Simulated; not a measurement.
# CaIn2O6, PBE: a self-consistent calculation at fixed positions

Program: an electronic-structure code (development build), plane waves with its own PAW datasets. The cell is a known structure type with other elements put in, then strained and with its atoms displaced. It was generated, and needn't be a real material.

## Input

Lengths are in Å, energies in eV and positions fractional. Keys for the starting density, mixing and convergence are left out.

```yaml
crystal:
  lattice:
    - [5.413492, 0.0223, -0.067415]
    - [-2.687433, 4.563045, 0.098819]
    - [-0.064606, 0.07205, 5.062085]
  atoms:
    - { symbol: Ca, position: [0.004754, 0.007651, 0.004078] }
    - { symbol: In, position: [0.306436, 0.64356, 0.50002] }
    - { symbol: In, position: [0.684407, 0.338435, 0.48782] }
    - { symbol: O, position: [0.373891, 0.986368, 0.304385] }
    - { symbol: O, position: [0.003332, 0.378436, 0.296364] }
    - { symbol: O, position: [0.629459, 0.639681, 0.279055] }
    - { symbol: O, position: [0.006693, 0.616848, 0.721318] }
    - { symbol: O, position: [0.634379, 0.995148, 0.723109] }
    - { symbol: O, position: [0.366495, 0.383534, 0.696586] }
kpoints:
  mp_grid: { grid: [4, 4, 4], shift: [0.5, 0.5, 0.0] }
magnetization:
  spin_polarized: false
scf:
  occupations: { method: fermi_dirac }
  lower_state_search: "off"
hamiltonian:
  pseudopotentials: { kind: paw }
  xc: pbe
basis:
  ecutwfc: 420
```

## Result

- Free energy: -16407.7242 eV per cell, -1823.0805 eV per atom (its zero depends on the PAW datasets)
- Energy extrapolated to zero smearing: -16407.5160 eV per cell
- Valence electrons: 72
- k-points at the start of the run: 32
- Spin: not polarised

Electrons near each atom are the smooth valence density's integral over a sphere (radii in Å: Ca 1.40, In 1.40, O 0.95). The spheres may overlap, only waves up to 11 Å⁻¹ are summed, and the values aren't ionic charges.

| Atom | Electrons |
|---|---|
| Ca 1 | 8.37 |
| In 2 | 12.97 |
| In 3 | 12.38 |
| O 4 | 5.65 |
| O 5 | 5.75 |
| O 6 | 5.57 |
| O 7 | 5.63 |
| O 8 | 5.53 |
| O 9 | 5.65 |

Long-wave Fourier components of the smooth valence density, as its integral over the cell times exp(-iG·r), in electrons:

| h k l | d, Å | Re | Im |
|---|---|---|---|
| 0 0 1 | 5.059 | -20.9 | -0.82 |
| 1 0 0 | 4.676 | -3.83 | -0.66 |
| 1 -1 0 | 4.640 | -8.10 | 2.37 |
| 0 1 0 | 4.573 | -8.48 | 0.06 |
| 1 -1 -1 | 3.483 | 17.2 | -0.39 |
| 1 0 -1 | 3.446 | 12.7 | 0.69 |
| 0 1 1 | 3.442 | 16.6 | 0.72 |
| 1 0 1 | 3.421 | 14.1 | 1.59 |
| 1 -1 1 | 3.359 | 14.9 | -0.27 |
| 0 1 -1 | 3.345 | 16.3 | 1.02 |
| 2 -1 0 | 2.706 | 6.55 | -0.02 |
| 1 1 0 | 2.666 | 6.23 | 0.62 |
| 1 -2 0 | 2.646 | 7.48 | -0.96 |
| 0 0 2 | 2.530 | -2.71 | 1.66 |

This state isn't known to be the ground state.
